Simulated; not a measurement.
# Cr2O2Br2, PBE: a self-consistent calculation at fixed positions

Program: an electronic-structure code (development build), plane waves with its own PAW datasets. The cell is strained, with displaced atoms. It was generated, and needn't be a real material.

## Input

Lengths are in Å, energies in eV and positions fractional. Keys for the starting density, mixing and convergence are left out.

```yaml
crystal:
  lattice:
    - [3.964424, 0.028974, -0.14491]
    - [0.024242, 3.273408, 0.022477]
    - [-0.313603, 0.058139, 8.27276]
  atoms:
    - { symbol: Cr, position: [0.225752, 0.25809, 0.094474], spin: 3.0 }
    - { symbol: Cr, position: [0.737428, 0.755208, 0.894734], spin: -3.0 }
    - { symbol: O, position: [0.27034, 0.730635, 0.954242] }
    - { symbol: O, position: [0.764888, 0.21367, 0.035805] }
    - { symbol: Br, position: [0.251725, 0.736434, 0.330177] }
    - { symbol: Br, position: [0.771801, 0.226998, 0.688218] }
kpoints:
  mp_grid: { grid: [5, 6, 2], shift: [0.0, 0.5, 0.0] }
magnetization:
  spin_polarized: true
scf:
  occupations: { method: fermi_dirac }
hamiltonian:
  pseudopotentials: { kind: paw }
  xc: pbe
basis:
  ecutwfc: 420
```

## Result

- Free energy: -13459.5875 eV per cell, -2243.2646 eV per atom (its zero depends on the PAW datasets)
- Energy extrapolated to zero smearing: -13459.5860 eV per cell
- Valence electrons: 54
- k-points at the start of the run: 30
- Spin: collinear
- Total spin moment of the cell: about 0.0 μB

Electrons near each atom are the smooth valence density's integral over a sphere (radii in Å: Cr 1.40, O 0.95, Br 1.40). The spheres may overlap, only waves up to 11 Å⁻¹ are summed, and the values aren't ionic charges. The spin moments are the program's own, from other spheres that don't overlap.

| Atom | Electrons | Spin moment, μB |
|---|---|---|
| Cr 1 | 13.74 | 2.23 |
| Cr 2 | 13.90 | -2.25 |
| O 3 | 5.72 | 0.00 |
| O 4 | 5.75 | 0.00 |
| Br 5 | 6.11 | -0.01 |
| Br 6 | 6.23 | 0.00 |

Long-wave Fourier components of the smooth valence density, as its integral over the cell times exp(-iG·r), in electrons:

| h k l | d, Å | Re | Im |
|---|---|---|---|
| 0 0 1 | 8.255 | 26.9 | 1.36 |
| 0 0 2 | 4.128 | 10.2 | 1.72 |
| 1 0 0 | 3.956 | 1.15 | 0.10 |
| 1 0 -1 | 3.676 | 16.9 | 1.34 |
| 1 0 1 | 3.468 | -15.4 | -0.99 |
| 0 1 0 | 3.273 | 0.53 | 0.12 |
| 0 1 1 | 3.058 | -7.66 | 0.03 |
| 0 1 -1 | 3.027 | 8.23 | -1.34 |
| 1 0 -2 | 2.969 | 8.88 | 1.42 |
| 1 0 2 | 2.755 | -8.89 | -3.86 |
| 0 0 3 | 2.752 | 5.25 | -0.80 |
| 0 1 2 | 2.583 | -22.7 | -1.27 |
| 0 1 -2 | 2.546 | 22.7 | -0.56 |
| 1 1 0 | 2.541 | -4.74 | -0.54 |

This state isn't known to be the ground state.
